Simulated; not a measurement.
# ZrK2B2O6, PBE: a self-consistent calculation at fixed positions

Program: an electronic-structure code (development build), plane waves with its own PAW datasets. The cell is a slab in vacuum. It was generated, and needn't be a real material.

## Input

Lengths are in Å, energies in eV and positions fractional. Keys for the starting density, mixing and convergence are left out.

```yaml
crystal:
  lattice:
    - [5.318039, 0.0, 0.0]
    - [2.513028, -4.628761, 0.0]
    - [0.0, 0.0, 15.543935]
  atoms:
    - { symbol: Zr, position: [0.621977, 0.833678, 0.336981] }
    - { symbol: K, position: [0.001534, 0.105046, 0.199854] }
    - { symbol: K, position: [0.680232, 0.743052, 0.098778] }
    - { symbol: B, position: [0.355956, 0.397377, 0.04105] }
    - { symbol: B, position: [0.304911, 0.466278, 0.263577] }
    - { symbol: O, position: [0.211745, 0.240063, 0.040606] }
    - { symbol: O, position: [0.208817, 0.682602, 0.041885] }
    - { symbol: O, position: [0.665567, 0.225857, 0.041602] }
    - { symbol: O, position: [0.459746, 0.165298, 0.259904] }
    - { symbol: O, position: [0.460898, 0.61945, 0.261665] }
    - { symbol: O, position: [0.008282, 0.617385, 0.259625] }
kpoints:
  mp_grid: { grid: [4, 4, 1], shift: [0.5, 0.0, 0.0] }
magnetization:
  spin_polarized: false
scf:
  occupations: { method: fermi_dirac }
  lower_state_search: "off"
hamiltonian:
  pseudopotentials: { kind: paw }
  xc: pbe
basis:
  ecutwfc: 420
```

## Result

- Free energy: -10978.7099 eV per cell, -998.0645 eV per atom (its zero depends on the PAW datasets)
- Energy extrapolated to zero smearing: -10978.5566 eV per cell
- Valence electrons: 72
- k-points at the start of the run: 8
- Spin: not polarised

Electrons near each atom are the smooth valence density's integral over a sphere (radii in Å: Zr 1.40, K 1.40, B 1.15, O 0.95). The spheres may overlap, only waves up to 11 Å⁻¹ are summed, and the values aren't ionic charges.

| Atom | Electrons |
|---|---|
| Zr 1 | 10.10 |
| K 2 | 7.87 |
| K 3 | 7.86 |
| B 4 | 5.37 |
| B 5 | 5.01 |
| O 6 | 5.65 |
| O 7 | 5.73 |
| O 8 | 5.60 |
| O 9 | 5.89 |
| O 10 | 5.84 |
| O 11 | 5.83 |

Long-wave Fourier components of the smooth valence density, as its integral over the cell times exp(-iG·r), in electrons:

| h k l | d, Å | Re | Im |
|---|---|---|---|
| 0 0 1 | 15.544 | 22.7 | -49.0 |
| 0 0 2 | 7.772 | -10.8 | -10.4 |
| 0 0 3 | 5.181 | 18.1 | 1.97 |
| 1 0 0 | 4.674 | -8.98 | -0.32 |
| 0 1 0 | 4.629 | -0.32 | 5.12 |
| 1 1 0 | 4.548 | -7.80 | 4.39 |
| 1 0 1 | 4.476 | 3.94 | 1.61 |
| 1 0 -1 | 4.476 | 0.40 | -10.9 |
| 0 1 1 | 4.436 | 3.97 | -7.06 |
| 0 1 -1 | 4.436 | -9.17 | -5.66 |
| 1 1 1 | 4.365 | 5.16 | 10.5 |
| 1 1 -1 | 4.365 | 3.15 | -3.13 |
| 1 0 2 | 4.005 | -0.94 | -8.59 |
| 1 0 -2 | 4.005 | 3.08 | 3.93 |

This state isn't known to be the ground state.
